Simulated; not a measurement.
# Pd10I4Al2, r2SCAN: a self-consistent calculation at fixed positions

Program: an electronic-structure code (development build), plane waves with its own PAW datasets. The cell is a slab in vacuum. It was generated, and needn't be a real material.

## Input

Lengths are in Å, energies in eV and positions fractional. Keys for the starting density, mixing and convergence are left out.

```yaml
crystal:
  lattice:
    - [10.360716, 0.0, 0.0]
    - [0.680572, -3.813265, 0.0]
    - [0.0, 0.0, 24.13348141]
  atoms:
    - { symbol: Pd, position: [0.054368, 0.006815, 0.43936273] }
    - { symbol: Pd, position: [0.132193, 0.011802, 0.61813177] }
    - { symbol: I, position: [0.692144, 0.196973, 0.4771497] }
    - { symbol: I, position: [0.776613, 0.210906, 0.64779222] }
    - { symbol: I, position: [0.440708, 0.851215, 0.41277324] }
    - { symbol: I, position: [0.491125, 0.843511, 0.59316599] }
    - { symbol: Pd, position: [0.83799, 0.080045, 0.37294917] }
    - { symbol: Pd, position: [0.922778, 0.123897, 0.55015503] }
    - { symbol: Pd, position: [0.892467, 0.59802, 0.4604672] }
    - { symbol: Pd, position: [0.950238, 0.616928, 0.63513143] }
    - { symbol: Pd, position: [0.190958, 0.934953, 0.35220778] }
    - { symbol: Pd, position: [0.267821, 0.914204, 0.52022919] }
    - { symbol: Pd, position: [0.225935, 0.428755, 0.43423935] }
    - { symbol: Pd, position: [0.285431, 0.453175, 0.61231357] }
    - { symbol: Al, position: [0.016098, 0.541968, 0.36253036] }
    - { symbol: Al, position: [0.089445, 0.531632, 0.52918325] }
kpoints:
  mp_grid: { grid: [2, 5, 1], shift: [0.5, 0.0, 0.0] }
magnetization:
  spin_polarized: false
scf:
  occupations: { method: fermi_dirac, width: 0.0113 }
  lower_state_search: "off"
hamiltonian:
  pseudopotentials: { kind: paw }
  xc: r2scan
efield:
  axis: 3
  dipole_correction: true
basis:
  ecutwfc: 500
```

## Result

- Free energy: -101051.3376 eV per cell, -6315.7086 eV per atom (its zero depends on the PAW datasets)
- Energy extrapolated to zero smearing: -101051.3347 eV per cell
- Valence electrons: 254
- k-points at the start of the run: 5
- Spin: not polarised

Electrons near each atom are the smooth valence density's integral over a sphere (radii in Å: Pd 1.40, I 1.40, Al 1.40). The spheres may overlap, only waves up to 11 Å⁻¹ are summed, and the values aren't ionic charges.

| Atom | Electrons |
|---|---|
| Pd 1 | 17.53 |
| Pd 2 | 17.37 |
| I 3 | 15.05 |
| I 4 | 15.12 |
| I 5 | 15.03 |
| I 6 | 15.05 |
| Pd 7 | 17.16 |
| Pd 8 | 17.30 |
| Pd 9 | 17.39 |
| Pd 10 | 17.29 |
| Pd 11 | 17.25 |
| Pd 12 | 17.23 |
| Pd 13 | 17.34 |
| Pd 14 | 17.26 |
| Al 15 | 2.04 |
| Al 16 | 2.12 |

Long-wave Fourier components of the smooth valence density, as its integral over the cell times exp(-iG·r), in electrons:

| h k l | d, Å | Re | Im |
|---|---|---|---|
| 0 0 1 | 24.134 | -207 | 9.50 |
| 0 0 2 | 12.067 | 94.6 | -9.06 |
| 1 0 0 | 10.200 | 55.9 | -24.3 |
| 1 0 1 | 9.395 | -49.5 | 21.4 |
| 1 0 -1 | 9.395 | -36.5 | 20.1 |
| 0 0 3 | 8.044 | 15.2 | -4.26 |
| 1 0 2 | 7.790 | 17.6 | -9.74 |
| 1 0 -2 | 7.790 | 10.6 | -11.6 |
| 1 0 3 | 6.316 | 17.3 | -8.86 |
| 1 0 -3 | 6.316 | 2.26 | 1.78 |
| 0 0 4 | 6.033 | -68.1 | 24.4 |
| 1 0 4 | 5.193 | -28.7 | 28.2 |
| 1 0 -4 | 5.193 | 1.32 | 6.56 |
| 2 0 0 | 5.100 | -23.5 | 24.8 |

This state isn't known to be the ground state.
